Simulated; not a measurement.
# Sr2BeSO6, a composed functional: a self-consistent calculation at fixed positions

Program: an electronic-structure code (development build), plane waves with its own PAW datasets. The cell is a known structure type with other elements put in, at an estimated volume. It was generated, and needn't be a real material.

## Input

Lengths are in Å, energies in eV and positions fractional. Keys for the starting density, mixing and convergence are left out.

```yaml
crystal:
  lattice:
    - [0.0, 5.352821, 0.0]
    - [5.352821, 0.0, 0.0]
    - [2.67641, 2.67641, -3.893533]
  atoms:
    - { symbol: Sr, position: [0.258, 0.758, 0.484] }
    - { symbol: Sr, position: [0.758, 0.258, 0.484] }
    - { symbol: Be, position: [0.001, 0.001, 0.998] }
    - { symbol: S, position: [0.496, 0.496, 0.008] }
    - { symbol: O, position: [0.767, 0.767, 0.466] }
    - { symbol: O, position: [0.232, 0.232, 0.536] }
    - { symbol: O, position: [0.263, 0.263, 0.956] }
    - { symbol: O, position: [0.263, 0.781, 0.956] }
    - { symbol: O, position: [0.781, 0.781, 0.956] }
    - { symbol: O, position: [0.781, 0.263, 0.956] }
kpoints:
  mp_grid: { grid: [4, 4, 5], shift: [0.5, 0.5, 0.0] }
magnetization:
  spin_polarized: false
scf:
  occupations: { method: fermi_dirac }
  lower_state_search: "off"
hamiltonian:
  pseudopotentials: { kind: paw }
  xc:
    exchange: { pbe: { weight: 1.0, kappa: 1.262, mu: 0.1802 } }
    correlation: pbe
basis:
  ecutwfc: 420
```

## Result

- Free energy: -11428.3817 eV per cell, -1142.8382 eV per atom (its zero depends on the PAW datasets)
- Energy extrapolated to zero smearing: -11428.3019 eV per cell
- Valence electrons: 64
- k-points at the start of the run: 26
- Spin: not polarised

Electrons near each atom are the smooth valence density's integral over a sphere (radii in Å: Sr 1.40, Be 1.31, S 1.32, O 0.95). The spheres may overlap, only waves up to 11 Å⁻¹ are summed, and the values aren't ionic charges.

| Atom | Electrons |
|---|---|
| Sr 1 | 8.09 |
| Sr 2 | 8.09 |
| Be 3 | 3.11 |
| S 4 | 5.40 |
| O 5 | 5.58 |
| O 6 | 5.58 |
| O 7 | 5.59 |
| O 8 | 5.59 |
| O 9 | 5.59 |
| O 10 | 5.59 |

Long-wave Fourier components of the smooth valence density, as its integral over the cell times exp(-iG·r), in electrons:

| h k l | d, Å | Re | Im |
|---|---|---|---|
| 1 0 0 | 4.411 | -0.39 | -0.21 |
| 0 1 0 | 4.411 | -0.39 | -0.21 |
| 0 1 1 | 4.411 | -0.39 | 0.21 |
| 1 0 1 | 4.411 | -0.39 | 0.21 |
| 0 0 1 | 3.893 | 1.57 | 4.23 |
| 1 1 1 | 3.785 | 2.17 | 0.00 |
| 1 -1 0 | 3.785 | 2.17 | 0.00 |
| 1 1 0 | 2.714 | 2.17 | -0.73 |
| 1 1 2 | 2.714 | 2.17 | 0.73 |
| 1 -1 -1 | 2.714 | 2.17 | -0.73 |
| 1 -1 1 | 2.714 | 2.17 | 0.73 |
| 0 2 1 | 2.676 | 1.98 | 0.00 |
| 2 0 1 | 2.676 | 1.98 | 0.00 |
| 1 0 -1 | 2.336 | -2.76 | -0.43 |

This state isn't known to be the ground state.
